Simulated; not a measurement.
# F2Sr2O2Pd, PBE: a self-consistent calculation at fixed positions

Program: an electronic-structure code (development build), plane waves with its own PAW datasets. The cell is a known structure type with other elements put in, then strained and with its atoms displaced. It was generated, and needn't be a real material.

## Input

Lengths are in Å, energies in eV and positions fractional. Keys for the starting density, mixing and convergence are left out.

```yaml
crystal:
  lattice:
    - [-0.039054, 4.05215, 0.01661]
    - [4.047387, -0.039054, -0.077464]
    - [2.135581, 1.978369, -7.134857]
  atoms:
    - { symbol: F, position: [0.773425, 0.266374, 0.476104] }
    - { symbol: F, position: [0.287358, 0.808958, 0.495197] }
    - { symbol: Sr, position: [0.433009, 0.390337, 0.294354] }
    - { symbol: Sr, position: [0.672903, 0.671562, 0.701567] }
    - { symbol: O, position: [0.483915, 0.953207, 0.041848] }
    - { symbol: O, position: [0.021636, 0.534134, 0.99094] }
    - { symbol: Pd, position: [0.985263, 0.09518, 0.010924] }
kpoints:
  mp_grid: { grid: [5, 5, 3], shift: [0.5, 0.5, 0.0] }
magnetization:
  spin_polarized: false
scf:
  occupations: { method: fermi_dirac }
  lower_state_search: "off"
hamiltonian:
  pseudopotentials: { kind: paw }
  xc: pbe
basis:
  ecutwfc: 420
```

## Result

- Free energy: -16818.4982 eV per cell, -2402.6426 eV per atom (its zero depends on the PAW datasets)
- Energy extrapolated to zero smearing: -16818.4891 eV per cell
- Valence electrons: 64
- k-points at the start of the run: 38
- Spin: not polarised

Electrons near each atom are the smooth valence density's integral over a sphere (radii in Å: F 0.96, Sr 1.40, O 0.95, Pd 1.40). The spheres may overlap, only waves up to 11 Å⁻¹ are summed, and the values aren't ionic charges.

| Atom | Electrons |
|---|---|
| F 1 | 6.75 |
| F 2 | 6.73 |
| Sr 3 | 8.15 |
| Sr 4 | 7.99 |
| O 5 | 5.56 |
| O 6 | 5.73 |
| Pd 7 | 17.85 |

Long-wave Fourier components of the smooth valence density, as its integral over the cell times exp(-iG·r), in electrons:

| h k l | d, Å | Re | Im |
|---|---|---|---|
| 0 0 1 | 7.101 | 9.64 | -3.66 |
| 0 1 1 | 3.929 | 1.79 | -5.92 |
| 1 0 0 | 3.904 | 4.70 | 2.96 |
| 1 0 1 | 3.888 | 9.85 | 2.41 |
| 0 1 0 | 3.852 | 5.27 | -3.98 |
| 0 0 2 | 3.550 | 24.3 | -1.71 |
| 0 1 2 | 3.134 | 20.8 | -10.3 |
| 1 0 -1 | 3.090 | 19.5 | -3.46 |
| 1 0 2 | 3.067 | 19.3 | -1.51 |
| 0 1 -1 | 3.020 | 17.2 | -3.77 |
| 1 -1 0 | 2.890 | -2.05 | 6.01 |
| 1 1 1 | 2.836 | -1.54 | -6.11 |
| 1 -1 -1 | 2.707 | 8.40 | 6.76 |
| 1 1 2 | 2.653 | 6.40 | -5.31 |

This state isn't known to be the ground state.
